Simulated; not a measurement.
# Hg4Pd2, PBE: a self-consistent calculation at fixed positions

Program: an electronic-structure code (development build), plane waves with its own PAW datasets. The cell is a known structure type with other elements put in, at an estimated volume. It was generated, and needn't be a real material.

## Input

Lengths are in Å, energies in eV and positions fractional. Keys for the starting density, mixing and convergence are left out.

```yaml
crystal:
  lattice:
    - [-2.304805, 3.595476, 3.9575]
    - [4.609609, 0.0, 0.0]
    - [2.304805, 3.595476, -3.9575]
  atoms:
    - { symbol: Hg, position: [0.215, 0.16, 0.895] }
    - { symbol: Hg, position: [0.605, 0.16, 0.285] }
    - { symbol: Hg, position: [0.785, 0.84, 0.105] }
    - { symbol: Hg, position: [0.395, 0.84, 0.715] }
    - { symbol: Pd, position: [0.8, 0.55, 0.7] }
    - { symbol: Pd, position: [0.2, 0.45, 0.3] }
kpoints:
  mp_grid: { grid: [4, 5, 4], shift: [0.0, 0.5, 0.0] }
magnetization:
  spin_polarized: false
scf:
  occupations: { method: fermi_dirac, width: 0.0224 }
  lower_state_search: "off"
hamiltonian:
  pseudopotentials: { kind: paw }
  xc: pbe
basis:
  ecutwfc: 420
```

## Result

- Free energy: -69197.6849 eV per cell, -11532.9475 eV per atom (its zero depends on the PAW datasets)
- Energy extrapolated to zero smearing: -69197.6807 eV per cell
- Valence electrons: 116
- k-points at the start of the run: 27
- Spin: not polarised

Electrons near each atom are the smooth valence density's integral over a sphere (radii in Å: Hg 1.40, Pd 1.40). The spheres may overlap, only waves up to 11 Å⁻¹ are summed, and the values aren't ionic charges.

| Atom | Electrons |
|---|---|
| Hg 1 | 18.66 |
| Hg 2 | 18.66 |
| Hg 3 | 18.66 |
| Hg 4 | 18.66 |
| Pd 5 | 16.94 |
| Pd 6 | 16.94 |

Long-wave Fourier components of the smooth valence density, as its integral over the cell times exp(-iG·r), in electrons:

| h k l | d, Å | Re | Im |
|---|---|---|---|
| 0 0 1 | 5.322 | 9.76 | 0.00 |
| 1 0 0 | 5.322 | -9.76 | 0.00 |
| 0 1 0 | 3.983 | 5.77 | 0.00 |
| 1 -1 -1 | 3.983 | 5.78 | 0.00 |
| 1 0 -1 | 3.958 | -3.07 | 0.00 |
| 1 0 1 | 3.595 | 17.4 | 0.00 |
| 0 1 -1 | 2.771 | 27.0 | 0.00 |
| 1 1 0 | 2.771 | -27.0 | 0.00 |
| 1 -1 -2 | 2.771 | 27.0 | 0.00 |
| 2 -1 -1 | 2.771 | -27.0 | 0.00 |
| 0 1 2 | 2.669 | 38.5 | 0.00 |
| 1 1 1 | 2.669 | 38.5 | 0.00 |
| 1 -1 1 | 2.669 | 38.5 | 0.00 |
| 2 -1 0 | 2.669 | 38.5 | 0.00 |

This state isn't known to be the ground state.
